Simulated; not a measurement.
# Cd4Au4Eu4, PBE: a self-consistent calculation at fixed positions

Program: an electronic-structure code (development build), plane waves with its own PAW datasets. The cell is disordered. It was generated, and needn't be a real material.

## Input

Lengths are in Å, energies in eV and positions fractional. Keys for the starting density, mixing and convergence are left out.

```yaml
crystal:
  lattice:
    - [6.350964, 0.418674, -0.612454]
    - [-1.132474, 7.303968, 0.547266]
    - [-0.884754, 0.042815, 7.001213]
  atoms:
    - { symbol: Cd, position: [0.874179, 0.538006, 0.896845] }
    - { symbol: Cd, position: [0.620031, 0.748523, 0.541034] }
    - { symbol: Cd, position: [0.607246, 0.868155, 0.912204] }
    - { symbol: Cd, position: [0.497538, 0.389396, 0.660905] }
    - { symbol: Au, position: [0.013698, 0.868479, 0.745472] }
    - { symbol: Au, position: [0.795156, 0.192209, 0.054903] }
    - { symbol: Au, position: [0.689577, 0.254135, 0.394865] }
    - { symbol: Au, position: [0.017643, 0.827683, 0.131679] }
    - { symbol: Eu, position: [0.300688, 0.152414, 0.979792] }
    - { symbol: Eu, position: [0.151188, 0.124633, 0.421982] }
    - { symbol: Eu, position: [0.379633, 0.571501, 0.1629] }
    - { symbol: Eu, position: [0.052645, 0.558732, 0.499168] }
kpoints:
  mp_grid: { grid: [3, 3, 3], shift: [0.0, 0.0, 0.5] }
magnetization:
  spin_polarized: false
scf:
  occupations: { method: fermi_dirac }
  lower_state_search: "off"
hamiltonian:
  pseudopotentials: { kind: paw }
  xc: pbe
basis:
  ecutwfc: 420
```

## Result

- Free energy: -120657.1651 eV per cell, -10054.7638 eV per atom (its zero depends on the PAW datasets)
- Energy extrapolated to zero smearing: -120655.3937 eV per cell
- Valence electrons: 224
- k-points at the start of the run: 14
- Spin: not polarised

Electrons near each atom are the smooth valence density's integral over a sphere (radii in Å: Cd 1.40, Au 1.40, Eu 1.40). The spheres may overlap, only waves up to 11 Å⁻¹ are summed, and the values aren't ionic charges.

| Atom | Electrons |
|---|---|
| Cd 1 | 18.85 |
| Cd 2 | 18.79 |
| Cd 3 | 18.81 |
| Cd 4 | 18.86 |
| Au 5 | 17.92 |
| Au 6 | 17.84 |
| Au 7 | 17.81 |
| Au 8 | 17.92 |
| Eu 9 | 14.76 |
| Eu 10 | 14.74 |
| Eu 11 | 14.73 |
| Eu 12 | 14.74 |

Long-wave Fourier components of the smooth valence density, as its integral over the cell times exp(-iG·r), in electrons:

| h k l | d, Å | Re | Im |
|---|---|---|---|
| 0 1 0 | 7.355 | -2.41 | 8.17 |
| 0 0 1 | 6.863 | 11.0 | 11.2 |
| 1 0 0 | 6.221 | 6.54 | 24.6 |
| 0 1 1 | 5.231 | 1.39 | 2.00 |
| 1 0 -1 | 5.189 | 22.6 | 12.9 |
| 1 -1 0 | 4.936 | 15.8 | -20.7 |
| 0 1 -1 | 4.829 | 37.3 | 11.2 |
| 1 1 0 | 4.583 | 8.56 | 12.7 |
| 1 -1 -1 | 4.509 | -28.2 | -17.9 |
| 1 0 1 | 4.189 | -2.30 | -1.46 |
| 1 1 -1 | 4.014 | -7.66 | 30.5 |
| 0 2 0 | 3.677 | -21.4 | 1.23 |
| 1 -1 1 | 3.643 | 4.65 | 14.8 |
| 1 1 1 | 3.637 | -5.52 | -23.2 |

This state isn't known to be the ground state.
